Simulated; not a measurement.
# Os2PtRh4Al6, a composed functional: a self-consistent calculation at fixed positions

Program: an electronic-structure code (development build), plane waves with its own PAW datasets. The cell is a crystal's, with a point defect. It was generated, and needn't be a real material.

## Input

Lengths are in Å, energies in eV and positions fractional. Keys for the starting density, mixing and convergence are left out.

```yaml
crystal:
  lattice:
    - [1.887352, 3.33867, 0.033822]
    - [-1.828894, 3.304919, 0.043239]
    - [-0.057789, -2.033569, 15.564297]
  atoms:
    - { symbol: Os, position: [0.981652, 0.015381, 0.008936] }
    - { symbol: Os, position: [0.396078, 0.447995, 0.288387] }
    - { symbol: Pt, position: [0.552515, 0.60978, 0.70193] }
    - { symbol: Rh, position: [0.155824, 0.145361, 0.407081] }
    - { symbol: Rh, position: [0.854923, 0.887966, 0.59688] }
    - { symbol: Rh, position: [0.761186, 0.70859, 0.190437] }
    - { symbol: Rh, position: [0.346058, 0.224277, 0.815706] }
    - { symbol: Al, position: [0.852598, 0.788623, 0.442329] }
    - { symbol: Al, position: [0.185991, 0.141203, 0.555968] }
    - { symbol: Al, position: [0.695906, 0.674764, 0.050292] }
    - { symbol: Al, position: [0.313198, 0.316541, 0.948427] }
    - { symbol: Al, position: [0.041224, 0.05861, 0.143075] }
    - { symbol: Al, position: [0.942013, 0.90767, 0.855986] }
kpoints:
  mp_grid: { grid: [6, 6, 2], shift: [0.5, 0.0, 0.5] }
magnetization:
  spin_polarized: false
scf:
  occupations: { method: fermi_dirac, width: 0.0412 }
  lower_state_search: "off"
hamiltonian:
  pseudopotentials: { kind: paw }
  xc: { exchange: b88, correlation: pbe }
basis:
  ecutwfc: 420
```

## Result

- Free energy: -64321.7098 eV per cell, -4947.8238 eV per atom (its zero depends on the PAW datasets)
- Energy extrapolated to zero smearing: -64321.6778 eV per cell
- Valence electrons: 136
- k-points at the start of the run: 36
- Spin: not polarised

Electrons near each atom are the smooth valence density's integral over a sphere (radii in Å: Os 1.40, Pt 1.40, Rh 1.40, Al 1.40). The spheres may overlap, only waves up to 11 Å⁻¹ are summed, and the values aren't ionic charges.

| Atom | Electrons |
|---|---|
| Os 1 | 16.03 |
| Os 2 | 14.53 |
| Pt 3 | 16.90 |
| Rh 4 | 16.76 |
| Rh 5 | 16.71 |
| Rh 6 | 16.90 |
| Rh 7 | 16.93 |
| Al 8 | 3.09 |
| Al 9 | 3.10 |
| Al 10 | 3.77 |
| Al 11 | 3.62 |
| Al 12 | 3.57 |
| Al 13 | 3.47 |

Long-wave Fourier components of the smooth valence density, as its integral over the cell times exp(-iG·r), in electrons:

| h k l | d, Å | Re | Im |
|---|---|---|---|
| 0 0 1 | 15.587 | -4.59 | 0.90 |
| 0 0 2 | 7.793 | -16.3 | -3.68 |
| 0 0 3 | 5.196 | 10.1 | -0.46 |
| 0 0 4 | 3.897 | 2.35 | 1.43 |
| 1 1 -1 | 3.307 | 4.90 | -0.30 |
| 1 1 0 | 3.298 | -5.04 | 1.86 |
| 1 0 0 | 3.261 | 0.35 | 0.57 |
| 1 0 -1 | 3.233 | 1.19 | 12.4 |
| 0 1 0 | 3.214 | 7.42 | 1.59 |
| 0 1 -1 | 3.181 | -0.56 | -6.88 |
| 1 1 -2 | 3.175 | 8.06 | 4.16 |
| 1 0 1 | 3.153 | 1.26 | -7.28 |
| 1 1 1 | 3.152 | -0.13 | 4.77 |
| 0 0 5 | 3.117 | 31.1 | -8.79 |

This state isn't known to be the ground state.
